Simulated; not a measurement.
# V2Zr2Si2, LDA with spin-orbit coupling: a self-consistent calculation at fixed positions

Program: an electronic-structure code (development build), plane waves with its own PAW datasets. The cell is strained, with displaced atoms. It was generated, and needn't be a real material.

## Input

Lengths are in Å, energies in eV and positions fractional. Keys for the starting density, mixing and convergence are left out.

```yaml
crystal:
  lattice:
    - [3.613568, 0.024254, 0.029665]
    - [0.024254, 3.617289, -0.031461]
    - [0.057901, -0.061407, 7.136269]
  atoms:
    - { symbol: V, position: [0.930836, 0.966708, 0.020256], spin: 2, spin_axis: [0.99994, 0.00671, 0.00821] }
    - { symbol: V, position: [0.455055, 0.479895, 0.016641], spin: 2, spin_axis: [0.99994, 0.00671, 0.00821] }
    - { symbol: Zr, position: [0.466169, 0.972999, 0.600103] }
    - { symbol: Zr, position: [0.063312, 0.544132, 0.362435] }
    - { symbol: Si, position: [0.431641, 0.980135, 0.250985] }
    - { symbol: Si, position: [0.016313, 0.489192, 0.760421] }
kpoints:
  mp_grid: { grid: [5, 5, 3], shift: [0.5, 0.5, 0.5] }
magnetization:
  noncollinear: true
  spin_orbit: true
scf:
  occupations: { method: gaussian, width: 0.017 }
hamiltonian:
  pseudopotentials: { kind: paw_fr }
  xc: lda
basis:
  ecutwfc: 420
```

## Result

- Free energy: -15096.7594 eV per cell, -2516.1266 eV per atom (its zero depends on the PAW datasets)
- Energy extrapolated to zero smearing: -15096.7590 eV per cell
- Valence electrons: 58
- k-points at the start of the run: 75
- Spin: spinor wavefunctions
- Total spin moment of the cell: about (0.1, 0.0, 0.0) μB

Electrons near each atom are the smooth valence density's integral over a sphere (radii in Å: V 1.40, Zr 1.40, Si 1.40). The spheres may overlap, only waves up to 11 Å⁻¹ are summed, and the values aren't ionic charges. The spin moments are the program's own, under a smooth weight round each atom that overlaps its neighbours', so an atom can show some of a neighbour's spin and they needn't add up to the total.

| Atom | Electrons | Spin moment (x, y, z), μB |
|---|---|---|
| V 1 | 12.59 | 0.02, 0.00, 0.00 |
| V 2 | 12.62 | 0.03, 0.00, 0.00 |
| Zr 3 | 10.29 | 0.00, 0.00, 0.00 |
| Zr 4 | 10.56 | 0.00, 0.00, 0.00 |
| Si 5 | 4.34 | 0.00, 0.00, 0.00 |
| Si 6 | 3.66 | 0.00, 0.00, 0.00 |

Long-wave Fourier components of the smooth valence density, as its integral over the cell times exp(-iG·r), in electrons:

| h k l | d, Å | Re | Im |
|---|---|---|---|
| 0 0 1 | 7.135 | 8.60 | -4.61 |
| 0 1 0 | 3.617 | 0.02 | 4.15 |
| 1 0 0 | 3.613 | -0.78 | -4.00 |
| 0 0 2 | 3.567 | 16.0 | -3.78 |
| 0 1 -1 | 3.249 | -2.50 | -6.95 |
| 1 0 1 | 3.245 | -0.55 | -1.80 |
| 0 1 1 | 3.203 | -0.22 | 4.29 |
| 1 0 -1 | 3.202 | 2.18 | 9.76 |
| 1 1 0 | 2.574 | 3.18 | 8.24 |
| 0 1 -2 | 2.562 | 2.37 | 9.99 |
| 1 0 2 | 2.560 | -1.34 | 10.1 |
| 1 -1 0 | 2.539 | 3.58 | 3.04 |
| 0 1 2 | 2.518 | 1.59 | -8.61 |
| 1 0 -2 | 2.518 | -3.87 | -7.14 |

This state isn't known to be the ground state.
